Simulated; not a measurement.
# F6Cs2Ge, r2SCAN: a self-consistent calculation at fixed positions

Program: an electronic-structure code (development build), plane waves with its own PAW datasets. The cell is a crystal's, with a point defect. It was generated, and needn't be a real material. It carries a charge of +2 e.

## Input

Lengths are in Å, energies in eV and positions fractional. Keys for the starting density, mixing and convergence are left out.

```yaml
crystal:
  lattice:
    - [-0.050807, 4.35354, 4.42257]
    - [4.272416, 0.021947, 4.349816]
    - [4.285275, 4.293645, 0.009088]
  atoms:
    - { symbol: F, position: [0.985932, 0.975483, 0.996033] }
    - { symbol: Cs, position: [0.22407, 0.219459, 0.271997] }
    - { symbol: Cs, position: [0.742205, 0.723214, 0.773334] }
    - { symbol: F, position: [0.799499, 0.176827, 0.221681] }
    - { symbol: F, position: [0.277853, 0.746866, 0.208926] }
    - { symbol: F, position: [0.170177, 0.797289, 0.802114] }
    - { symbol: F, position: [0.775257, 0.204575, 0.823068] }
    - { symbol: F, position: [0.206015, 0.220322, 0.800026] }
    - { symbol: Ge, position: [0.786715, 0.80877, 0.212553] }
kpoints:
  mp_grid: { grid: [4, 4, 4], shift: [0.5, 0.0, 0.5] }
magnetization:
  spin_polarized: false
scf:
  occupations: { method: fermi_dirac }
  lower_state_search: "off"
hamiltonian:
  pseudopotentials: { kind: paw }
  xc: r2scan
total_charge: 2
basis:
  ecutwfc: 500
```

## Result

- Free energy: -20529.8421 eV per cell, -2281.0936 eV per atom (its zero depends on the PAW datasets)
- Energy extrapolated to zero smearing: -20529.6658 eV per cell
- Valence electrons: 72
- k-points at the start of the run: 32
- Spin: not polarised

Electrons near each atom are the smooth valence density's integral over a sphere (radii in Å: F 0.96, Cs 1.40, Ge 1.40). The spheres may overlap, only waves up to 11 Å⁻¹ are summed, and the values aren't ionic charges.

| Atom | Electrons |
|---|---|
| F 1 | 6.76 |
| Cs 2 | 6.63 |
| Cs 3 | 6.62 |
| F 4 | 6.50 |
| F 5 | 6.47 |
| F 6 | 6.50 |
| F 7 | 6.53 |
| F 8 | 6.44 |
| Ge 9 | 13.37 |

Long-wave Fourier components of the smooth valence density, as the integral over the cell of the density times exp(-iG·r), in electrons:

| h k l | d, Å | Re | Im |
|---|---|---|---|
| 1 0 0 | 5.073 | 16.1 | 6.14 |
| 1 1 1 | 4.994 | 15.7 | 5.69 |
| 0 0 1 | 4.981 | 18.5 | -5.75 |
| 0 1 0 | 4.962 | 17.9 | 5.98 |
| 1 1 0 | 4.381 | 5.74 | 4.01 |
| 1 0 1 | 4.312 | 13.9 | 4.16 |
| 0 1 1 | 4.304 | 15.0 | -1.05 |
| 2 1 1 | 3.102 | -1.92 | 11.5 |
| 1 0 -1 | 3.093 | -0.14 | 0.95 |
| 1 -1 0 | 3.059 | 8.40 | 4.34 |
| 1 2 1 | 3.048 | 0.31 | 7.36 |
| 0 1 -1 | 3.045 | -0.51 | 4.66 |
| 1 1 2 | 3.033 | 7.42 | 0.99 |
| 2 1 0 | 2.660 | -3.27 | 0.44 |

This state isn't known to be the ground state.
